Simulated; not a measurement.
# BaCd, r2SCAN: a self-consistent calculation at fixed positions

Program: an electronic-structure code (development build), plane waves with its own PAW datasets. The system is an isolated atom, molecule or cluster in a periodic box.

## Input

Lengths are in Å, energies in eV and positions fractional. Keys for the starting density, mixing and convergence are left out.

```yaml
crystal:
  lattice:
    - [14.779027, 0.0, 0.0]
    - [0.0, 13.028333, 0.0]
    - [0.0, 0.0, 13.166005]
  atoms:
    - { symbol: Ba, position: [0.169247, 0.675498, 0.395688] }
    - { symbol: Cd, position: [0.904659, 0.538696, 0.566127] }
kpoints:
  mp_grid: { grid: [1, 1, 1], shift: [0.0, 0.0, 0.0] }
magnetization:
  spin_polarized: false
scf:
  occupations: { method: gaussian, width: 0.1976 }
  lower_state_search: "off"
hamiltonian:
  pseudopotentials: { kind: paw }
  xc: r2scan
basis:
  ecutwfc: 500
```

## Result

- Free energy: -14229.6169 eV per cell, -7114.8085 eV per atom (its zero depends on the PAW datasets)
- Energy extrapolated to zero smearing: -14229.6169 eV per cell
- Valence electrons: 30
- k-points at the start of the run: 1
- Spin: not polarised

Electrons near each atom are the smooth valence density's integral over a sphere (radii in Å: Ba 1.40, Cd 1.40). The spheres may overlap, only waves up to 11 Å⁻¹ are summed, and the values aren't ionic charges.

| Atom | Electrons |
|---|---|
| Ba 1 | 7.18 |
| Cd 2 | 18.60 |

Long-wave Fourier components of the smooth valence density, as its integral over the cell times exp(-iG·r), in electrons:

| h k l | d, Å | Re | Im |
|---|---|---|---|
| 1 0 0 | 14.779 | 20.7 | 2.93 |
| 0 0 1 | 13.166 | -25.1 | 2.30 |
| 0 1 0 | 13.028 | -23.1 | 12.9 |
| 1 0 1 | 9.831 | -26.7 | -0.09 |
| 1 0 -1 | 9.831 | -8.85 | -7.77 |
| 1 1 0 | 9.773 | -13.1 | 0.43 |
| 1 -1 0 | 9.773 | -21.3 | -14.6 |
| 0 1 1 | 9.261 | 22.7 | -15.3 |
| 0 1 -1 | 9.261 | 17.2 | -5.03 |
| 1 1 1 | 7.847 | 19.2 | -9.07 |
| 1 1 -1 | 7.847 | 5.85 | 10.5 |
| 1 -1 1 | 7.847 | 23.2 | 12.8 |
| 1 -1 -1 | 7.847 | 12.3 | 13.2 |
| 2 0 0 | 7.389 | 2.66 | 10.7 |

This state isn't known to be the ground state.
